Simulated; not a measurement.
# BRh3Pr, a composed functional: a self-consistent calculation at fixed positions

Program: an electronic-structure code (development build), plane waves with its own PAW datasets. The cell is a known structure type with other elements put in, at an estimated volume. It was generated, and needn't be a real material.

## Input

Lengths are in Å, energies in eV and positions fractional. Keys for the starting density, mixing and convergence are left out.

```yaml
crystal:
  lattice:
    - [4.27965813, 0.0, 0.0]
    - [0.0, 4.27965813, 0.0]
    - [0.0, 0.0, 4.27965813]
  atoms:
    - { symbol: B, position: [0.5, 0.5, 0.5] }
    - { symbol: Rh, position: [0.0, 0.5, 0.5], spin: 1.0 }
    - { symbol: Rh, position: [0.5, 0.0, 0.5], spin: 1.0 }
    - { symbol: Rh, position: [0.5, 0.5, 0.0], spin: 1.0 }
    - { symbol: Pr, position: [0.0, 0.0, 0.0], spin: 2.0 }
kpoints:
  mp_grid: { grid: [4, 4, 4], shift: [0, 0, 0] }
magnetization:
  spin_polarized: true
scf:
  occupations: { method: fermi_dirac, width: 0.0656 }
  lower_state_search: full
hamiltonian:
  pseudopotentials: { kind: paw }
  xc:
    exchange: hjs_pbesol
    correlation: pbesol
    exx: { coeff: 0.27, omega: 0.284 }
basis:
  ecutwfc: 420
```

## Result

- Free energy: -26108.4546 eV per cell, -5221.6909 eV per atom (its zero depends on the PAW datasets)
- Valence electrons: 67
- Spin: collinear
- Total spin moment of the cell: about 1.1 μB

Electrons near each atom are the smooth valence density's integral over a sphere (radii in Å: B 1.15, Rh 1.40, Pr 1.40). The spheres may overlap, only waves up to 11 Å⁻¹ are summed, and the values aren't ionic charges. The spin moments are the program's own, from other spheres that don't overlap.

| Atom | Electrons | Spin moment, μB |
|---|---|---|
| B 1 | 3.17 | 0.06 |
| Rh 2 | 16.41 | -0.36 |
| Rh 3 | 16.41 | -0.36 |
| Rh 4 | 16.41 | -0.37 |
| Pr 5 | 10.43 | 2.05 |

Long-wave Fourier components of the smooth valence density, as its integral over the cell times exp(-iG·r), in electrons:

| h k l | d, Å | Re | Im |
|---|---|---|---|
| 0 0 1 | 4.280 | -7.16 | 0.00 |
| 0 1 0 | 4.280 | -7.15 | 0.00 |
| 1 0 0 | 4.280 | -7.15 | 0.00 |
| 0 1 1 | 3.026 | -3.89 | 0.00 |
| 0 1 -1 | 3.026 | -3.89 | 0.00 |
| 1 0 1 | 3.026 | -3.89 | 0.00 |
| 1 0 -1 | 3.026 | -3.89 | 0.00 |
| 1 1 0 | 3.026 | -3.88 | 0.00 |
| 1 -1 0 | 3.026 | -3.86 | 0.00 |
| 1 1 1 | 2.471 | 29.6 | 0.00 |
| 1 1 -1 | 2.471 | 29.6 | 0.00 |
| 1 -1 1 | 2.471 | 29.6 | 0.00 |
| 1 -1 -1 | 2.471 | 29.6 | 0.00 |
| 0 0 2 | 2.140 | 25.5 | 0.00 |

This state isn't known to be the ground state. An open f shell has many self-consistent states, and a run often ends in a higher one.
